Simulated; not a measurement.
# Ag2Be4, r2SCAN with spin-orbit coupling: a self-consistent calculation at fixed positions

Program: an electronic-structure code (development build), plane waves with its own PAW datasets. The cell matches entry 1509228 of the Crystallography Open Database, at 1.009 times its volume per atom.

## Input

Lengths are in Å, energies in eV and positions fractional. Keys for the starting density, mixing and convergence are left out.

```yaml
crystal:
  lattice:
    - [0.0, 3.152766, 3.152766]
    - [3.152766, 0.0, 3.152766]
    - [3.152766, 3.152766, 0.0]
  atoms:
    - { symbol: Ag, position: [0.0, 0.0, 0.0] }
    - { symbol: Ag, position: [0.25, 0.25, 0.25] }
    - { symbol: Be, position: [0.625, 0.625, 0.625] }
    - { symbol: Be, position: [0.125, 0.625, 0.625] }
    - { symbol: Be, position: [0.625, 0.625, 0.125] }
    - { symbol: Be, position: [0.625, 0.125, 0.625] }
kpoints:
  mp_grid: { grid: [5, 5, 5], shift: [0.0, 0.0, 0.0] }
magnetization:
  noncollinear: true
  spin_orbit: true
scf:
  occupations: { method: fermi_dirac }
hamiltonian:
  pseudopotentials: { kind: paw_fr }
  xc: r2scan
basis:
  ecutwfc: 500
```

## Result

- Free energy: -15565.6332 eV per cell, -2594.2722 eV per atom (its zero depends on the PAW datasets)
- Energy extrapolated to zero smearing: -15565.6087 eV per cell
- Valence electrons: 46
- k-points at the start of the run: 10
- Spin: spinor wavefunctions, with every site's spin moment under 0.01 μB

Electrons near each atom are the smooth valence density's integral over a sphere (radii in Å: Ag 1.40, Be 1.31). The spheres may overlap, only waves up to 11 Å⁻¹ are summed, and the values aren't ionic charges.

| Atom | Electrons |
|---|---|
| Ag 1 | 18.40 |
| Ag 2 | 18.40 |
| Be 3 | 2.20 |
| Be 4 | 2.20 |
| Be 5 | 2.20 |
| Be 6 | 2.20 |

Long-wave Fourier components of the smooth valence density, as its integral over the cell times exp(-iG·r), in electrons:

| h k l | d, Å | Re | Im |
|---|---|---|---|
| 0 1 0 | 3.640 | 12.9 | -12.9 |
| 1 0 0 | 3.640 | 12.9 | -12.9 |
| 0 0 1 | 3.640 | 12.9 | -12.9 |
| 1 1 1 | 3.640 | 12.9 | 12.9 |
| 1 -1 0 | 2.229 | 19.2 | 0.00 |
| 0 1 -1 | 2.229 | 19.2 | 0.00 |
| 1 0 -1 | 2.229 | 19.2 | 0.00 |
| 1 2 1 | 2.229 | 19.2 | 0.00 |
| 2 1 1 | 2.229 | 19.2 | 0.00 |
| 1 1 2 | 2.229 | 19.2 | 0.00 |
| 0 2 1 | 1.901 | 7.68 | 7.68 |
| 1 1 -1 | 1.901 | 7.68 | -7.68 |
| 2 0 1 | 1.901 | 7.68 | 7.68 |
| 0 1 2 | 1.901 | 7.68 | 7.68 |

This state isn't known to be the ground state.
